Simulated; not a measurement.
# F6Cr2Rb2, r2SCAN +U: a self-consistent calculation at fixed positions

Program: an electronic-structure code (development build), plane waves with its own PAW datasets. The cell is a known structure type with other elements put in, then strained and with its atoms displaced. It was generated, and needn't be a real material.

## Input

Lengths are in Å, energies in eV and positions fractional. Keys for the starting density, mixing and convergence are left out.

```yaml
crystal:
  lattice:
    - [-3.005564, 3.073091, 4.142317]
    - [2.980842, -3.019795, 4.083455]
    - [3.099316, 3.113547, -4.102107]
  atoms:
    - { symbol: F, position: [0.758944, 0.254878, 0.513095] }
    - { symbol: F, position: [0.266915, 0.760419, 0.510548] }
    - { symbol: Cr, position: [0.501306, 0.017887, 0.50954], spin: 3.0 }
    - { symbol: Cr, position: [0.002293, 0.498513, 0.499511], spin: 3.0 }
    - { symbol: Rb, position: [0.260627, 0.265113, 0.015915] }
    - { symbol: Rb, position: [0.755045, 0.75976, 0.014491] }
    - { symbol: F, position: [0.730217, 0.235868, 0.958897] }
    - { symbol: F, position: [0.228969, 0.25875, 0.490997] }
    - { symbol: F, position: [0.260372, 0.77854, 0.029275] }
    - { symbol: F, position: [0.778186, 0.735987, 0.50583] }
kpoints:
  mp_grid: { grid: [4, 4, 4], shift: [0.5, 0.0, 0.0] }
magnetization:
  spin_polarized: true
scf:
  occupations: { method: fermi_dirac }
  lower_state_search: "off"
hamiltonian:
  pseudopotentials: { kind: paw }
  xc: r2scan
  hubbard:
    projectors: all-electron-ortho-atomic
    sites: [{ species: Cr, l: d, u_eff: 3.27 }]
basis:
  ecutwfc: 500
```

## Result

- Free energy: -18189.5609 eV per cell, -1818.9561 eV per atom (its zero depends on the PAW datasets)
- Energy extrapolated to zero smearing: -18189.5609 eV per cell
- Valence electrons: 88
- k-points at the start of the run: 32
- Spin: collinear
- Total spin moment of the cell: about 8.0 μB

Electrons near each atom are the smooth valence density's integral over a sphere (radii in Å: F 0.96, Cr 1.40, Rb 1.40). The spheres may overlap, only waves up to 11 Å⁻¹ are summed, and the values aren't ionic charges. The spin moments are the program's own, from other spheres that don't overlap.

| Atom | Electrons | Spin moment, μB |
|---|---|---|
| F 1 | 6.77 | 0.01 |
| F 2 | 6.76 | 0.01 |
| Cr 3 | 13.24 | 3.14 |
| Cr 4 | 13.21 | 3.13 |
| Rb 5 | 7.47 | 0.00 |
| Rb 6 | 7.47 | 0.00 |
| F 7 | 6.75 | 0.02 |
| F 8 | 6.77 | 0.03 |
| F 9 | 6.73 | 0.02 |
| F 10 | 6.75 | 0.02 |

Long-wave Fourier components of the smooth valence density, as its integral over the cell times exp(-iG·r), in electrons:

| h k l | d, Å | Re | Im |
|---|---|---|---|
| 1 0 0 | 4.974 | 0.22 | -0.12 |
| 0 1 -1 | 4.912 | -0.07 | 0.76 |
| 1 0 -1 | 4.903 | 0.49 | 0.80 |
| 0 1 0 | 4.873 | 0.76 | -1.45 |
| 0 0 1 | 4.403 | -23.3 | 0.77 |
| 1 -1 0 | 4.270 | -23.2 | -1.55 |
| 1 1 -1 | 4.113 | 22.9 | -0.56 |
| 1 -1 1 | 3.092 | 16.9 | -2.50 |
| 1 -1 -1 | 3.039 | 16.4 | 2.93 |
| 1 1 0 | 3.013 | -16.2 | 0.71 |
| 1 1 -2 | 2.998 | -16.2 | -0.90 |
| 2 0 -1 | 2.982 | -16.3 | -1.89 |
| 0 2 -1 | 2.942 | -15.6 | 3.27 |
| 1 0 1 | 2.650 | -5.17 | -0.70 |

This state isn't known to be the ground state.
